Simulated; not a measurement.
# Hg2Cl8PdRb2, a composed functional: a self-consistent calculation at fixed positions

Program: an electronic-structure code (development build), plane waves with its own PAW datasets. The cell is disordered. It was generated, and needn't be a real material.

## Input

Lengths are in Å, energies in eV and positions fractional. Keys for the starting density, mixing and convergence are left out.

```yaml
crystal:
  lattice:
    - [6.022228, -0.047235, 1.112087]
    - [0.592875, 8.993013, 0.157071]
    - [-0.592562, 1.88123, 6.622706]
  atoms:
    - { symbol: Hg, position: [0.841123, 0.256926, 0.317718] }
    - { symbol: Hg, position: [0.175339, 0.154642, 0.015042] }
    - { symbol: Cl, position: [0.465398, 0.817076, 0.298759] }
    - { symbol: Cl, position: [0.098674, 0.823295, 0.595863] }
    - { symbol: Cl, position: [0.836769, 0.94737, 0.300447] }
    - { symbol: Cl, position: [0.899571, 0.61438, 0.473876] }
    - { symbol: Cl, position: [0.649506, 0.191256, 0.994988] }
    - { symbol: Cl, position: [0.110263, 0.772371, 0.138904] }
    - { symbol: Pd, position: [0.809937, 0.49819, 0.904188] }
    - { symbol: Rb, position: [0.580711, 0.896713, 0.786392] }
    - { symbol: Rb, position: [0.405364, 0.438392, 0.571562] }
    - { symbol: Cl, position: [0.248946, 0.107872, 0.42635] }
    - { symbol: Cl, position: [0.324129, 0.501764, 0.062624] }
kpoints:
  mp_grid: { grid: [3, 2, 3], shift: [0.0, 0.0, 0.5] }
magnetization:
  spin_polarized: false
scf:
  occupations: { method: fermi_dirac }
  lower_state_search: "off"
hamiltonian:
  pseudopotentials: { kind: paw }
  xc: { exchange: r2scan, correlation: pbe }
basis:
  ecutwfc: 500
```

## Result

- Free energy: -49864.6381 eV per cell, -3835.7414 eV per atom (its zero depends on the PAW datasets)
- Energy extrapolated to zero smearing: -49864.4362 eV per cell
- Valence electrons: 132
- k-points at the start of the run: 10
- Spin: not polarised

Electrons near each atom are the smooth valence density's integral over a sphere (radii in Å: Hg 1.40, Cl 1.28, Pd 1.40, Rb 1.40). The spheres may overlap, only waves up to 11 Å⁻¹ are summed, and the values aren't ionic charges.

| Atom | Electrons |
|---|---|
| Hg 1 | 18.40 |
| Hg 2 | 18.38 |
| Cl 3 | 6.07 |
| Cl 4 | 6.11 |
| Cl 5 | 6.10 |
| Cl 6 | 6.12 |
| Cl 7 | 6.17 |
| Cl 8 | 6.06 |
| Pd 9 | 16.80 |
| Rb 10 | 7.46 |
| Rb 11 | 7.46 |
| Cl 12 | 6.16 |
| Cl 13 | 6.11 |

Long-wave Fourier components of the smooth valence density, as its integral over the cell times exp(-iG·r), in electrons:

| h k l | d, Å | Re | Im |
|---|---|---|---|
| 0 1 0 | 8.640 | 0.23 | -18.0 |
| 0 0 1 | 6.610 | 14.4 | -17.1 |
| 0 1 1 | 6.142 | -15.7 | -25.3 |
| 1 0 0 | 6.096 | 16.5 | 6.87 |
| 1 1 0 | 5.071 | 2.93 | -21.9 |
| 1 -1 0 | 4.897 | -3.31 | -8.77 |
| 0 1 -1 | 4.660 | 8.81 | -0.42 |
| 1 0 1 | 4.656 | 2.02 | -15.1 |
| 1 1 1 | 4.548 | -12.2 | -31.3 |
| 1 0 -1 | 4.325 | 1.37 | 6.82 |
| 0 2 0 | 4.320 | -5.21 | -4.21 |
| 0 2 1 | 4.191 | 2.32 | 9.00 |
| 1 -1 -1 | 4.135 | -9.34 | -12.0 |
| 1 -1 1 | 3.761 | 18.5 | 0.33 |

This state isn't known to be the ground state.
